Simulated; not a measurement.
# H2SNb2B2O8, r2SCAN: a self-consistent calculation at fixed positions

Program: an electronic-structure code (development build), plane waves with its own PAW datasets. The cell is a stack of two films. It was generated, and needn't be a real material.

## Input

Lengths are in Å, energies in eV and positions fractional. Keys for the starting density, mixing and convergence are left out.

```yaml
crystal:
  lattice:
    - [4.836071, 0.086307, 0.004258]
    - [-2.333041, -4.15349, -0.078799]
    - [0.00853, 0.174121, 9.377944]
  atoms:
    - { symbol: H, position: [0.361693, 0.645786, 0.204403] }
    - { symbol: H, position: [0.685363, 0.312252, 0.063952] }
    - { symbol: S, position: [0.021206, 0.974382, 0.134421] }
    - { symbol: Nb, position: [0.954539, 0.521138, 0.478367] }
    - { symbol: Nb, position: [0.467996, 0.524408, 0.787017] }
    - { symbol: B, position: [0.966914, 0.029195, 0.78656] }
    - { symbol: B, position: [0.457493, 0.008317, 0.478266] }
    - { symbol: O, position: [0.869561, 0.756688, 0.674858] }
    - { symbol: O, position: [0.376494, 0.743257, 0.589675] }
    - { symbol: O, position: [0.691714, 0.927994, 0.890857] }
    - { symbol: O, position: [0.199413, 0.934236, 0.368015] }
    - { symbol: O, position: [0.552172, 0.278952, 0.589723] }
    - { symbol: O, position: [0.215725, 0.084319, 0.890493] }
    - { symbol: O, position: [0.72422, 0.103832, 0.377268] }
    - { symbol: O, position: [0.054772, 0.282185, 0.671932] }
kpoints:
  mp_grid: { grid: [4, 5, 2], shift: [0.5, 0.0, 0.0] }
magnetization:
  spin_polarized: false
scf:
  occupations: { method: fermi_dirac }
  lower_state_search: "off"
hamiltonian:
  pseudopotentials: { kind: paw }
  xc: r2scan
basis:
  ecutwfc: 500
```

## Result

- Free energy: -14921.2083 eV per cell, -994.7472 eV per atom (its zero depends on the PAW datasets)
- Energy extrapolated to zero smearing: -14921.1284 eV per cell
- Valence electrons: 88
- k-points at the start of the run: 20
- Spin: not polarised

Electrons near each atom are the smooth valence density's integral over a sphere (radii in Å: H 0.66, S 1.32, Nb 1.40, B 1.15, O 0.95). The spheres may overlap, only waves up to 11 Å⁻¹ are summed, and the values aren't ionic charges.

| Atom | Electrons |
|---|---|
| H 1 | 0.41 |
| H 2 | 0.41 |
| S 3 | 4.69 |
| Nb 4 | 11.62 |
| Nb 5 | 11.65 |
| B 6 | 4.75 |
| B 7 | 4.67 |
| O 8 | 5.86 |
| O 9 | 5.80 |
| O 10 | 5.80 |
| O 11 | 5.75 |
| O 12 | 5.86 |
| O 13 | 5.76 |
| O 14 | 5.81 |
| O 15 | 5.82 |

Long-wave Fourier components of the smooth valence density, as its integral over the cell times exp(-iG·r), in electrons:

| h k l | d, Å | Re | Im |
|---|---|---|---|
| 0 0 1 | 9.373 | -20.6 | 22.4 |
| 0 0 2 | 4.686 | 0.38 | 5.26 |
| 1 0 0 | 4.174 | 2.59 | 0.26 |
| 1 -1 0 | 4.163 | 3.18 | -1.04 |
| 0 1 0 | 4.109 | 5.52 | 1.24 |
| 1 0 -1 | 3.837 | -3.86 | 5.59 |
| 1 -1 1 | 3.834 | 13.0 | 21.0 |
| 0 1 -1 | 3.816 | 9.73 | 9.04 |
| 1 0 1 | 3.789 | -3.32 | -9.03 |
| 1 -1 -1 | 3.776 | 26.8 | -9.42 |
| 0 1 1 | 3.713 | 8.10 | -9.36 |
| 0 1 -2 | 3.148 | -0.27 | -12.6 |
| 1 -1 2 | 3.145 | -18.7 | -8.03 |
| 1 0 -2 | 3.143 | 2.44 | 4.46 |

This state isn't known to be the ground state.
